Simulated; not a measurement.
# NaNbO3, r2SCAN: a self-consistent calculation at fixed positions

Program: an electronic-structure code (development build), plane waves with its own PAW datasets. The cell is disordered. It was generated, and needn't be a real material.

## Input

Lengths are in Å, energies in eV and positions fractional. Keys for the starting density, mixing and convergence are left out.

```yaml
crystal:
  lattice:
    - [3.418909, 0.28907, -0.305387]
    - [0.221925, 4.408161, -0.671114]
    - [-0.066166, -0.800502, 4.091001]
  atoms:
    - { symbol: Na, position: [0.283057, 0.948018, 0.454126] }
    - { symbol: Nb, position: [0.970326, 0.371668, 0.064334] }
    - { symbol: O, position: [0.626836, 0.341739, 0.469875] }
    - { symbol: O, position: [0.57978, 0.941765, 0.974166] }
    - { symbol: O, position: [0.304302, 0.628452, 0.789046] }
kpoints:
  mp_grid: { grid: [5, 4, 5], shift: [0.5, 0.5, 0.0] }
magnetization:
  spin_polarized: false
scf:
  occupations: { method: fermi_dirac }
  lower_state_search: "off"
hamiltonian:
  pseudopotentials: { kind: paw }
  xc: r2scan
basis:
  ecutwfc: 500
```

## Result

- Free energy: -7750.7418 eV per cell, -1550.1484 eV per atom (its zero depends on the PAW datasets)
- Energy extrapolated to zero smearing: -7750.6690 eV per cell
- Valence electrons: 40
- k-points at the start of the run: 50
- Spin: not polarised

Electrons near each atom are the smooth valence density's integral over a sphere (radii in Å: Na 1.40, Nb 1.40, O 0.95). The spheres may overlap, only waves up to 11 Å⁻¹ are summed, and the values aren't ionic charges.

| Atom | Electrons |
|---|---|
| Na 1 | 8.62 |
| Nb 2 | 10.91 |
| O 3 | 5.54 |
| O 4 | 5.51 |
| O 5 | 5.50 |

Long-wave Fourier components of the smooth valence density, as the integral over the cell of the density times exp(-iG·r), in electrons:

| h k l | d, Å | Re | Im |
|---|---|---|---|
| 0 1 0 | 4.175 | -0.54 | -2.76 |
| 0 0 1 | 3.913 | 1.93 | -0.67 |
| 0 1 -1 | 3.477 | 0.88 | 1.00 |
| 1 0 0 | 3.398 | -3.02 | -4.13 |
| 1 1 0 | 2.794 | 1.10 | -8.28 |
| 1 0 -1 | 2.667 | 2.94 | 8.15 |
| 1 1 -1 | 2.652 | -5.27 | -1.35 |
| 1 -1 0 | 2.501 | -12.7 | 0.34 |
| 0 1 1 | 2.480 | -8.43 | -2.03 |
| 1 0 1 | 2.476 | 7.45 | 1.96 |
| 1 -1 1 | 2.256 | -6.82 | 14.6 |
| 0 2 -1 | 2.157 | -6.74 | -0.21 |
| 0 2 0 | 2.088 | 5.17 | 9.15 |
| 0 1 -2 | 2.047 | 8.67 | -7.87 |

This state isn't known to be the ground state.
